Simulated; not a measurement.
# SSe3Pd2Tl2, LDA: a self-consistent calculation at fixed positions

Program: an electronic-structure code (development build), plane waves with its own PAW datasets. The cell is a crystal's, with a point defect. It was generated, and needn't be a real material.

## Input

Lengths are in Å, energies in eV and positions fractional. Keys for the starting density, mixing and convergence are left out.

```yaml
crystal:
  lattice:
    - [4.018509, -0.008102, 0.007568]
    - [-0.008722, 4.421216, 0.071908]
    - [0.021727, 0.191755, 11.152208]
  atoms:
    - { symbol: S, position: [0.014053, 0.483634, 0.280953] }
    - { symbol: Se, position: [0.477567, 0.516677, 0.766939] }
    - { symbol: Se, position: [0.978263, 0.513818, 0.729876] }
    - { symbol: Se, position: [0.486089, 0.507192, 0.2235] }
    - { symbol: Pd, position: [0.980869, 0.009083, 0.004559] }
    - { symbol: Pd, position: [0.505125, 0.003682, 0.500607] }
    - { symbol: Tl, position: [0.496582, 0.501764, 0.000487] }
    - { symbol: Tl, position: [0.011833, 0.49802, 0.500619] }
kpoints:
  mp_grid: { grid: [5, 4, 2], shift: [0.5, 0.5, 0.5] }
magnetization:
  spin_polarized: false
scf:
  occupations: { method: fermi_dirac }
  lower_state_search: "off"
hamiltonian:
  pseudopotentials: { kind: paw }
  xc: lda
total_charge: -2
basis:
  ecutwfc: 420
```

## Result

- Free energy: -52974.5267 eV per cell, -6621.8158 eV per atom (its zero depends on the PAW datasets)
- Energy extrapolated to zero smearing: -52974.4455 eV per cell
- Valence electrons: 118
- k-points at the start of the run: 20
- Spin: not polarised

Electrons near each atom are the smooth valence density's integral over a sphere (radii in Å: S 1.32, Se 1.40, Pd 1.40, Tl 1.40). The spheres may overlap, only waves up to 11 Å⁻¹ are summed, and the values aren't ionic charges.

| Atom | Electrons |
|---|---|
| S 1 | 5.87 |
| Se 2 | 15.96 |
| Se 3 | 15.98 |
| Se 4 | 15.67 |
| Pd 5 | 17.17 |
| Pd 6 | 17.18 |
| Tl 7 | 11.53 |
| Tl 8 | 11.52 |

Long-wave Fourier components of the smooth valence density, as its integral over the cell times exp(-iG·r), in electrons:

| h k l | d, Å | Re | Im |
|---|---|---|---|
| 0 0 1 | 11.148 | 1.16 | 9.49 |
| 0 0 2 | 5.574 | 7.78 | -4.52 |
| 0 1 0 | 4.419 | -32.8 | 1.49 |
| 0 1 1 | 4.156 | -3.43 | -9.42 |
| 0 1 -1 | 4.062 | 1.10 | 9.18 |
| 1 0 0 | 4.019 | -8.95 | -0.20 |
| 1 0 1 | 3.785 | 3.32 | 9.38 |
| 1 0 -1 | 3.776 | 5.84 | -7.09 |
| 0 0 3 | 3.716 | -3.29 | -10.2 |
| 0 1 2 | 3.521 | 47.6 | -1.09 |
| 0 1 -2 | 3.408 | 46.3 | -5.80 |
| 1 0 2 | 3.266 | 8.58 | 1.43 |
| 1 0 -2 | 3.254 | 7.40 | 3.39 |
| 1 -1 0 | 2.979 | 7.97 | 5.16 |

This state isn't known to be the ground state.
